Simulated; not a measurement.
# Cu2Gd, PBE +U: a self-consistent calculation at fixed positions

Program: an electronic-structure code (development build), plane waves with its own PAW datasets. The cell is a known structure type with other elements put in, at an estimated volume. It was generated, and needn't be a real material.

## Input

Lengths are in Å, energies in eV and positions fractional. Keys for the starting density, mixing and convergence are left out.

```yaml
crystal:
  lattice:
    - [0.0, 3.01999221, 3.01999221]
    - [3.01999221, 0.0, 3.01999221]
    - [3.01999221, 3.01999221, 0.0]
  atoms:
    - { symbol: Cu, position: [0.25, 0.25, 0.25] }
    - { symbol: Cu, position: [0.75, 0.75, 0.75] }
    - { symbol: Gd, position: [0.0, 0.0, 0.0] }
kpoints:
  mp_grid: { grid: [5, 5, 5], shift: [0.0, 0.0, 0.0] }
magnetization:
  spin_polarized: true
scf:
  occupations: { method: fermi_dirac, width: 0.0157 }
hamiltonian:
  pseudopotentials: { kind: paw }
  xc: pbe
  hubbard:
    projectors: all-electron-ortho-atomic
    sites:
      - { species: Cu, l: d, u_eff: 6.65 }
      - { species: Gd, l: f, u_eff: 5.2 }
basis:
  ecutwfc: 420
```

## Result

- Free energy: -22578.8903 eV per cell, -7526.2968 eV per atom (its zero depends on the PAW datasets)
- Energy extrapolated to zero smearing: -22578.8895 eV per cell
- Valence electrons: 56
- k-points at the start of the run: 10
- Spin: collinear
- Total spin moment of the cell: about 7.5 μB

Electrons near each atom are the smooth valence density's integral over a sphere (radii in Å: Cu 1.40, Gd 1.40). The spheres may overlap, only waves up to 11 Å⁻¹ are summed, and the values aren't ionic charges. The spin moments are the program's own, from other spheres that don't overlap.

| Atom | Electrons | Spin moment, μB |
|---|---|---|
| Cu 1 | 18.72 | 0.03 |
| Cu 2 | 18.72 | 0.03 |
| Gd 3 | 16.09 | 7.04 |

Long-wave Fourier components of the smooth valence density, as its integral over the cell times exp(-iG·r), in electrons:

| h k l | d, Å | Re | Im |
|---|---|---|---|
| 0 0 1 | 3.487 | 11.6 | 0.00 |
| 0 1 0 | 3.487 | 11.6 | 0.00 |
| 1 0 0 | 3.487 | 11.6 | 0.00 |
| 1 1 1 | 3.487 | 11.6 | 0.00 |
| 0 1 1 | 3.020 | -18.9 | 0.00 |
| 1 0 1 | 3.020 | -18.9 | 0.00 |
| 1 1 0 | 3.020 | -18.9 | 0.00 |
| 0 1 -1 | 2.135 | 31.1 | 0.00 |
| 1 0 -1 | 2.135 | 31.1 | 0.00 |
| 1 1 2 | 2.135 | 31.1 | 0.00 |
| 1 2 1 | 2.135 | 31.1 | 0.00 |
| 1 -1 0 | 2.135 | 31.1 | 0.00 |
| 2 1 1 | 2.135 | 31.1 | 0.00 |
| 1 1 -1 | 1.821 | 5.49 | 0.00 |

This state isn't known to be the ground state.
